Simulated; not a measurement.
# Gd3S3I3, r2SCAN: a self-consistent calculation at fixed positions

Program: an electronic-structure code (development build), plane waves with its own PAW datasets. The cell is strained, with displaced atoms. It was generated, and needn't be a real material.

## Input

Lengths are in Å, energies in eV and positions fractional. Keys for the starting density, mixing and convergence are left out.

```yaml
crystal:
  lattice:
    - [5.061169, 9.355226, 0.252181]
    - [-5.320435, 9.504914, -0.165722]
    - [0.162654, 0.019428, 4.239173]
  atoms:
    - { symbol: Gd, position: [0.818772, 0.379595, 0.496852] }
    - { symbol: Gd, position: [0.333403, 0.858912, 0.457707] }
    - { symbol: Gd, position: [0.835546, 0.783357, 0.483711] }
    - { symbol: S, position: [0.208197, 0.190634, 0.525723] }
    - { symbol: S, position: [0.17852, 0.641868, 0.596214] }
    - { symbol: S, position: [0.669557, 0.166009, 0.499038] }
    - { symbol: I, position: [0.506312, 0.97524, 0.032133] }
    - { symbol: I, position: [0.98415, 0.488558, 0.930775] }
    - { symbol: I, position: [0.490575, 0.528116, 0.034389] }
kpoints:
  mp_grid: { grid: [2, 2, 4], shift: [0.5, 0.0, 0.0] }
magnetization:
  spin_polarized: false
scf:
  occupations: { method: fermi_dirac, width: 0.07 }
  lower_state_search: standard
hamiltonian:
  pseudopotentials: { kind: paw }
  xc: r2scan
basis:
  ecutwfc: 500
```

## Result

- Free energy: -53320.9800 eV per cell, -5924.5533 eV per atom (its zero depends on the PAW datasets)
- Energy extrapolated to zero smearing: -53320.8163 eV per cell
- Valence electrons: 123
- k-points at the start of the run: 8
- Spin: not polarised

Electrons near each atom are the smooth valence density's integral over a sphere (radii in Å: Gd 1.40, S 1.32, I 1.40). The spheres may overlap, only waves up to 11 Å⁻¹ are summed, and the values aren't ionic charges.

| Atom | Electrons |
|---|---|
| Gd 1 | 15.65 |
| Gd 2 | 15.65 |
| Gd 3 | 15.64 |
| S 4 | 5.01 |
| S 5 | 4.97 |
| S 6 | 4.92 |
| I 7 | 15.03 |
| I 8 | 15.06 |
| I 9 | 15.01 |

Long-wave Fourier components of the smooth valence density, as the integral over the cell of the density times exp(-iG·r), in electrons:

| h k l | d, Å | Re | Im |
|---|---|---|---|
| 1 1 0 | 9.427 | -16.0 | -19.6 |
| 0 1 0 | 9.188 | -12.7 | 15.9 |
| 1 0 0 | 8.968 | -7.80 | 10.5 |
| 1 2 0 | 5.442 | -28.4 | -0.97 |
| 2 1 0 | 5.305 | -31.0 | -1.89 |
| 1 -1 0 | 5.177 | -32.5 | -5.97 |
| 2 2 0 | 4.713 | 15.0 | -14.9 |
| 0 2 0 | 4.594 | 17.7 | 22.8 |
| 2 0 0 | 4.484 | 8.71 | 27.8 |
| 0 0 1 | 4.229 | -13.8 | -2.02 |
| 0 1 -1 | 3.939 | -17.4 | 2.84 |
| 1 0 1 | 3.938 | -18.8 | 4.78 |
| 1 1 1 | 3.874 | -14.2 | 1.04 |
| 1 1 -1 | 3.843 | -6.64 | 11.2 |

This state isn't known to be the ground state. Spin polarisation was switched off, and a magnetic state may lie much lower.
